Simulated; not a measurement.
# K2OsBr5, PBE: a self-consistent calculation at fixed positions

Program: an electronic-structure code (development build), plane waves with its own PAW datasets. The cell is a crystal's, with a point defect. It was generated, and needn't be a real material.

## Input

Lengths are in Å, energies in eV and positions fractional. Keys for the starting density, mixing and convergence are left out.

```yaml
crystal:
  lattice:
    - [-0.024049, 5.129034, 5.087598]
    - [5.176539, -0.036825, 5.100373]
    - [5.147463, 5.112733, -0.007748]
  atoms:
    - { symbol: K, position: [0.226263, 0.254338, 0.283452] }
    - { symbol: K, position: [0.728337, 0.765713, 0.757245] }
    - { symbol: Os, position: [0.031169, 0.996468, 0.992661] }
    - { symbol: Br, position: [0.768163, 0.211614, 0.255901] }
    - { symbol: Br, position: [0.225075, 0.736878, 0.249031] }
    - { symbol: Br, position: [0.240543, 0.751733, 0.757604] }
    - { symbol: Br, position: [0.745832, 0.232451, 0.771867] }
    - { symbol: Br, position: [0.230067, 0.237921, 0.768186] }
kpoints:
  mp_grid: { grid: [3, 3, 3], shift: [0.0, 0.5, 0.5] }
magnetization:
  spin_polarized: false
scf:
  occupations: { method: fermi_dirac }
  lower_state_search: "off"
hamiltonian:
  pseudopotentials: { kind: paw }
  xc: pbe
basis:
  ecutwfc: 420
```

## Result

- Free energy: -28381.8695 eV per cell, -3547.7337 eV per atom (its zero depends on the PAW datasets)
- Energy extrapolated to zero smearing: -28381.7572 eV per cell
- Valence electrons: 69
- k-points at the start of the run: 14
- Spin: not polarised

Electrons near each atom are the smooth valence density's integral over a sphere (radii in Å: K 1.40, Os 1.40, Br 1.40). The spheres may overlap, only waves up to 11 Å⁻¹ are summed, and the values aren't ionic charges.

| Atom | Electrons |
|---|---|
| K 1 | 7.79 |
| K 2 | 7.79 |
| Os 3 | 14.99 |
| Br 4 | 6.13 |
| Br 5 | 6.23 |
| Br 6 | 6.13 |
| Br 7 | 6.08 |
| Br 8 | 6.29 |

Long-wave Fourier components of the smooth valence density, as its integral over the cell times exp(-iG·r), in electrons:

| h k l | d, Å | Re | Im |
|---|---|---|---|
| 0 1 0 | 5.962 | 16.1 | -5.30 |
| 1 0 0 | 5.942 | 15.8 | -8.17 |
| 0 0 1 | 5.917 | 13.9 | 6.42 |
| 1 1 1 | 5.905 | 16.4 | -7.15 |
| 0 1 1 | 5.174 | 4.30 | 2.91 |
| 1 0 1 | 5.139 | 3.93 | -3.07 |
| 1 1 0 | 5.098 | 14.4 | -1.57 |
| 1 -1 0 | 3.665 | 10.4 | 1.41 |
| 1 2 1 | 3.633 | 18.4 | -2.73 |
| 1 0 -1 | 3.630 | 17.7 | 0.58 |
| 1 1 2 | 3.627 | 10.5 | -3.47 |
| 0 1 -1 | 3.627 | 18.4 | -0.40 |
| 2 1 1 | 3.612 | 18.1 | -4.69 |
| 0 2 1 | 3.125 | 7.82 | -2.57 |

This state isn't known to be the ground state.
